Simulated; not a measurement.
# KCrF6Cs2, PBE: a self-consistent calculation at fixed positions

Program: an electronic-structure code (development build), plane waves with its own PAW datasets. The cell is strained, with displaced atoms. It was generated, and needn't be a real material.

## Input

Lengths are in Å, energies in eV and positions fractional. Keys for the starting density, mixing and convergence are left out.

```yaml
crystal:
  lattice:
    - [0.010832, 4.502677, 4.492901]
    - [4.505354, 0.008097, 4.495637]
    - [4.509365, 4.509424, 0.004085]
  atoms:
    - { symbol: K, position: [0.501644, 0.484116, 0.524874] }
    - { symbol: Cr, position: [0.977023, 0.004514, 0.020108] }
    - { symbol: F, position: [0.757311, 0.232067, 0.23396] }
    - { symbol: F, position: [0.187958, 0.771953, 0.223522] }
    - { symbol: F, position: [0.190837, 0.828444, 0.782568] }
    - { symbol: F, position: [0.772317, 0.23755, 0.798296] }
    - { symbol: F, position: [0.202924, 0.209269, 0.794784] }
    - { symbol: F, position: [0.780298, 0.789911, 0.234411] }
    - { symbol: Cs, position: [0.222886, 0.260012, 0.261856] }
    - { symbol: Cs, position: [0.741022, 0.748201, 0.765073] }
kpoints:
  mp_grid: { grid: [4, 4, 4], shift: [0.5, 0.5, 0.5] }
magnetization:
  spin_polarized: false
scf:
  occupations: { method: fermi_dirac }
  lower_state_search: "off"
hamiltonian:
  pseudopotentials: { kind: paw }
  xc: pbe
basis:
  ecutwfc: 420
```

## Result

- Free energy: -21116.7176 eV per cell, -2111.6718 eV per atom (its zero depends on the PAW datasets)
- Energy extrapolated to zero smearing: -21116.5118 eV per cell
- Valence electrons: 83
- k-points at the start of the run: 32
- Spin: not polarised

Electrons near each atom are the smooth valence density's integral over a sphere (radii in Å: K 1.40, Cr 1.40, F 0.96, Cs 1.40). The spheres may overlap, only waves up to 11 Å⁻¹ are summed, and the values aren't ionic charges.

| Atom | Electrons |
|---|---|
| K 1 | 7.90 |
| Cr 2 | 14.49 |
| F 3 | 6.71 |
| F 4 | 6.72 |
| F 5 | 6.72 |
| F 6 | 6.72 |
| F 7 | 6.71 |
| F 8 | 6.73 |
| Cs 9 | 6.70 |
| Cs 10 | 6.70 |

Long-wave Fourier components of the smooth valence density, as its integral over the cell times exp(-iG·r), in electrons:

| h k l | d, Å | Re | Im |
|---|---|---|---|
| 1 1 1 | 5.204 | 16.5 | 0.05 |
| 0 0 1 | 5.197 | 12.3 | -0.92 |
| 0 1 0 | 5.191 | 12.8 | -1.85 |
| 1 0 0 | 5.187 | 14.5 | 2.87 |
| 1 0 1 | 4.502 | 21.4 | -0.92 |
| 0 1 1 | 4.502 | 21.3 | -0.56 |
| 1 1 0 | 4.492 | 21.3 | 1.19 |
| 1 1 2 | 3.189 | 13.0 | -2.72 |
| 1 2 1 | 3.182 | 13.5 | 2.52 |
| 2 1 1 | 3.180 | 14.1 | 1.08 |
| 0 1 -1 | 3.179 | 11.6 | -0.26 |
| 1 -1 0 | 3.178 | 12.9 | -2.52 |
| 1 0 -1 | 3.178 | 11.6 | 3.07 |
| 1 2 2 | 2.718 | 6.48 | 0.44 |

This state isn't known to be the ground state.
